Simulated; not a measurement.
# Si2LuRh2, PBEsol: a self-consistent calculation at fixed positions

Program: an electronic-structure code (development build), plane waves with its own PAW datasets. The cell is strained, with displaced atoms. It was generated, and needn't be a real material.

## Input

Lengths are in Å, energies in eV and positions fractional. Keys for the starting density, mixing and convergence are left out.

```yaml
crystal:
  lattice:
    - [0.083993, 4.233268, 0.077827]
    - [4.153958, 0.083993, -0.009572]
    - [2.130723, 2.063121, -4.953585]
  atoms:
    - { symbol: Si, position: [0.335067, 0.338902, 0.275899] }
    - { symbol: Si, position: [0.694671, 0.631411, 0.708661] }
    - { symbol: Lu, position: [0.994019, 0.995791, 0.03644] }
    - { symbol: Rh, position: [0.774882, 0.260058, 0.490167] }
    - { symbol: Rh, position: [0.208458, 0.757099, 0.521451] }
kpoints:
  mp_grid: { grid: [5, 5, 4], shift: [0.5, 0.5, 0.5] }
magnetization:
  spin_polarized: false
scf:
  occupations: { method: fermi_dirac }
  lower_state_search: "off"
hamiltonian:
  pseudopotentials: { kind: paw }
  xc: pbesol
basis:
  ecutwfc: 420
```

## Result

- Free energy: -28535.6338 eV per cell, -5707.1268 eV per atom (its zero depends on the PAW datasets)
- Energy extrapolated to zero smearing: -28535.5852 eV per cell
- Valence electrons: 67
- k-points at the start of the run: 50
- Spin: not polarised

Electrons near each atom are the smooth valence density's integral over a sphere (radii in Å: Si 1.40, Lu 1.40, Rh 1.40). The spheres may overlap, only waves up to 11 Å⁻¹ are summed, and the values aren't ionic charges.

| Atom | Electrons |
|---|---|
| Si 1 | 3.85 |
| Si 2 | 4.19 |
| Lu 3 | 22.73 |
| Rh 4 | 16.65 |
| Rh 5 | 16.73 |

Long-wave Fourier components of the smooth valence density, as its integral over the cell times exp(-iG·r), in electrons:

| h k l | d, Å | Re | Im |
|---|---|---|---|
| 0 0 1 | 4.985 | -8.70 | -3.85 |
| 1 0 0 | 3.947 | 23.4 | 1.17 |
| 1 0 1 | 3.841 | 13.2 | -3.61 |
| 0 1 1 | 3.840 | 14.3 | -4.05 |
| 0 1 0 | 3.825 | 16.9 | 0.31 |
| 1 1 1 | 3.024 | -2.39 | -1.91 |
| 1 -1 0 | 2.905 | -1.74 | -2.42 |
| 1 0 -1 | 2.662 | 10.9 | 3.47 |
| 1 1 0 | 2.612 | 33.3 | 0.97 |
| 0 1 2 | 2.602 | 18.8 | -6.74 |
| 0 1 -1 | 2.587 | 18.2 | 3.95 |
| 1 0 2 | 2.566 | 15.3 | -6.34 |
| 1 1 2 | 2.560 | 32.6 | -7.28 |
| 1 -1 -1 | 2.543 | 31.7 | 6.33 |

This state isn't known to be the ground state.
